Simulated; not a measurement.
# Y2C2I2, PBE: a self-consistent calculation at fixed positions

Program: an electronic-structure code (development build), plane waves with its own PAW datasets. The cell is strained, with displaced atoms. It was generated, and needn't be a real material.

## Input

Lengths are in Å, energies in eV and positions fractional. Keys for the starting density, mixing and convergence are left out.

```yaml
crystal:
  lattice:
    - [-0.012507, 3.997582, 0.002076]
    - [3.732482, -2.010396, -0.018512]
    - [0.612953, -0.007336, -10.68297]
  atoms:
    - { symbol: "Y", position: [0.124195, 0.325643, 0.869276] }
    - { symbol: "Y", position: [0.872476, 0.716359, 0.134934] }
    - { symbol: C, position: [0.403428, 0.834665, 0.958817] }
    - { symbol: C, position: [0.568758, 0.131856, 0.01423] }
    - { symbol: I, position: [0.164719, 0.351706, 0.343401] }
    - { symbol: I, position: [0.839854, 0.643994, 0.663656] }
kpoints:
  mp_grid: { grid: [5, 5, 2], shift: [0.5, 0.0, 0.5] }
magnetization:
  spin_polarized: false
scf:
  occupations: { method: fermi_dirac }
  lower_state_search: "off"
hamiltonian:
  pseudopotentials: { kind: paw }
  xc: pbe
basis:
  ecutwfc: 420
```

## Result

- Free energy: -23229.6521 eV per cell, -3871.6087 eV per atom (its zero depends on the PAW datasets)
- Energy extrapolated to zero smearing: -23229.6204 eV per cell
- Valence electrons: 64
- k-points at the start of the run: 25
- Spin: not polarised

Electrons near each atom are the smooth valence density's integral over a sphere (radii in Å: Y 1.40, C 1.06, I 1.40). The spheres may overlap, only waves up to 11 Å⁻¹ are summed, and the values aren't ionic charges.

| Atom | Electrons |
|---|---|
| Y 1 | 8.98 |
| Y 2 | 8.75 |
| C 3 | 4.30 |
| C 4 | 4.22 |
| I 5 | 15.09 |
| I 6 | 15.12 |

Long-wave Fourier components of the smooth valence density, as its integral over the cell times exp(-iG·r), in electrons:

| h k l | d, Å | Re | Im |
|---|---|---|---|
| 0 0 1 | 10.680 | 3.85 | 0.88 |
| 0 0 2 | 5.340 | -7.30 | 1.68 |
| 0 1 0 | 3.719 | -15.6 | 0.67 |
| 0 1 1 | 3.582 | -0.12 | -0.40 |
| 0 0 3 | 3.560 | 17.7 | 0.11 |
| 1 -1 0 | 3.530 | 8.41 | 0.65 |
| 1 0 0 | 3.512 | 15.9 | -0.53 |
| 0 1 -1 | 3.446 | 15.3 | 2.18 |
| 1 -1 -1 | 3.383 | -15.0 | 2.39 |
| 1 0 1 | 3.365 | -14.4 | 0.07 |
| 1 -1 1 | 3.322 | 3.60 | -1.52 |
| 1 0 -1 | 3.309 | 4.17 | -0.02 |
| 0 1 2 | 3.145 | 32.1 | -1.99 |
| 1 -1 -2 | 2.987 | 19.3 | 2.37 |

This state isn't known to be the ground state.
